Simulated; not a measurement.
# Lu2Co4, PBE: a self-consistent calculation at fixed positions

Program: an electronic-structure code (development build), plane waves with its own PAW datasets. The cell matches entry 1524387 of the Crystallography Open Database, at 1.036 times its volume per atom.

## Input

Lengths are in Å, energies in eV and positions fractional. Keys for the starting density, mixing and convergence are left out.

```yaml
crystal:
  lattice:
    - [0.0, 3.603685, 3.603685]
    - [3.603685, 0.0, 3.603685]
    - [3.603685, 3.603685, 0.0]
  atoms:
    - { symbol: Lu, position: [0.0, 0.0, 0.0] }
    - { symbol: Lu, position: [0.25, 0.25, 0.25] }
    - { symbol: Co, position: [0.625, 0.625, 0.625] }
    - { symbol: Co, position: [0.125, 0.625, 0.625] }
    - { symbol: Co, position: [0.625, 0.625, 0.125] }
    - { symbol: Co, position: [0.625, 0.125, 0.625] }
kpoints:
  mp_grid: { grid: [4, 4, 4], shift: [0.0, 0.0, 0.0] }
magnetization:
  spin_polarized: false
scf:
  occupations: { method: fermi_dirac }
  lower_state_search: "off"
hamiltonian:
  pseudopotentials: { kind: paw }
  xc: pbe
basis:
  ecutwfc: 420
```

## Result

- Free energy: -49970.7845 eV per cell, -8328.4641 eV per atom (its zero depends on the PAW datasets)
- Energy extrapolated to zero smearing: -49970.6207 eV per cell
- Valence electrons: 118
- k-points at the start of the run: 8
- Spin: not polarised

Electrons near each atom are the smooth valence density's integral over a sphere (radii in Å: Lu 1.40, Co 1.39). The spheres may overlap, only waves up to 11 Å⁻¹ are summed, and the values aren't ionic charges.

| Atom | Electrons |
|---|---|
| Lu 1 | 22.99 |
| Lu 2 | 22.99 |
| Co 3 | 16.71 |
| Co 4 | 16.71 |
| Co 5 | 16.71 |
| Co 6 | 16.71 |

Long-wave Fourier components of the smooth valence density, as its integral over the cell times exp(-iG·r), in electrons:

| h k l | d, Å | Re | Im |
|---|---|---|---|
| 0 0 1 | 4.161 | -0.30 | 0.30 |
| 0 1 0 | 4.161 | -0.30 | 0.30 |
| 1 0 0 | 4.161 | -0.30 | 0.30 |
| 1 1 1 | 4.161 | -0.30 | -0.30 |
| 0 1 -1 | 2.548 | 30.8 | 0.00 |
| 1 0 -1 | 2.548 | 30.8 | 0.00 |
| 1 1 2 | 2.548 | 30.8 | 0.00 |
| 1 -1 0 | 2.548 | 30.8 | 0.00 |
| 1 2 1 | 2.548 | 30.8 | 0.00 |
| 2 1 1 | 2.548 | 30.8 | 0.00 |
| 0 1 2 | 2.173 | 28.1 | 28.1 |
| 0 2 1 | 2.173 | 28.1 | 28.1 |
| 1 0 2 | 2.173 | 28.1 | 28.1 |
| 1 1 -1 | 2.173 | 28.1 | -28.1 |

This state isn't known to be the ground state.
